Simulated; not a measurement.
# CsEuCl3DyIn3, r2SCAN: a self-consistent calculation at fixed positions

Program: an electronic-structure code (development build), plane waves with its own PAW datasets. The cell is a stack of two films. It was generated, and needn't be a real material.

## Input

Lengths are in Å, energies in eV and positions fractional. Keys for the starting density, mixing and convergence are left out.

```yaml
crystal:
  lattice:
    - [5.229825, -0.03278, -0.006167]
    - [-0.03278, 5.151443, -0.115178]
    - [-0.013287, -0.248155, 11.080309]
  atoms:
    - { symbol: Cs, position: [0.516578, 0.30597, 0.464034] }
    - { symbol: Eu, position: [0.057734, 0.821393, 0.160201] }
    - { symbol: Cl, position: [0.070708, 0.768297, 0.432921] }
    - { symbol: Cl, position: [0.552675, 0.806597, 0.142048] }
    - { symbol: Cl, position: [0.052408, 0.31698, 0.14573] }
    - { symbol: Dy, position: [0.73364, 0.567225, 0.888207] }
    - { symbol: In, position: [0.269366, 0.57959, 0.722957] }
    - { symbol: In, position: [0.274313, 0.095902, 0.899364] }
    - { symbol: In, position: [0.743644, 0.05785, 0.707995] }
kpoints:
  mp_grid: { grid: [4, 4, 2], shift: [0.0, 0.0, 0.0] }
magnetization:
  spin_polarized: false
scf:
  occupations: { method: fermi_dirac }
  lower_state_search: standard
hamiltonian:
  pseudopotentials: { kind: paw }
  xc: r2scan
basis:
  ecutwfc: 500
```

## Result

- Free energy: -45168.6421 eV per cell, -5018.7380 eV per atom (its zero depends on the PAW datasets)
- Energy extrapolated to zero smearing: -45168.3906 eV per cell
- Valence electrons: 106
- k-points at the start of the run: 20
- Spin: not polarised

Electrons near each atom are the smooth valence density's integral over a sphere (radii in Å: Cs 1.40, Eu 1.40, Cl 1.28, Dy 1.40, In 1.40). The spheres may overlap, only waves up to 11 Å⁻¹ are summed, and the values aren't ionic charges.

| Atom | Electrons |
|---|---|
| Cs 1 | 6.70 |
| Eu 2 | 14.85 |
| Cl 3 | 6.19 |
| Cl 4 | 6.32 |
| Cl 5 | 6.34 |
| Dy 6 | 17.78 |
| In 7 | 11.40 |
| In 8 | 11.38 |
| In 9 | 11.38 |

Long-wave Fourier components of the smooth valence density, as its integral over the cell times exp(-iG·r), in electrons:

| h k l | d, Å | Re | Im |
|---|---|---|---|
| 0 0 1 | 11.072 | 22.0 | 15.3 |
| 0 0 2 | 5.536 | -12.7 | 1.41 |
| 1 0 0 | 5.229 | 6.85 | -0.51 |
| 0 1 0 | 5.147 | -1.72 | 14.5 |
| 0 1 -1 | 4.750 | -9.95 | 15.4 |
| 1 0 -1 | 4.734 | 14.1 | 16.9 |
| 1 0 1 | 4.723 | -3.97 | -12.5 |
| 0 1 1 | 4.590 | 7.49 | -1.49 |
| 0 1 -2 | 3.857 | -9.34 | 5.38 |
| 1 0 -2 | 3.807 | 1.30 | 11.8 |
| 1 0 2 | 3.796 | -11.6 | -9.55 |
| 1 -1 0 | 3.692 | 4.28 | -14.7 |
| 0 0 3 | 3.691 | -23.6 | -5.28 |
| 0 1 2 | 3.688 | 4.03 | -18.4 |

This state isn't known to be the ground state.
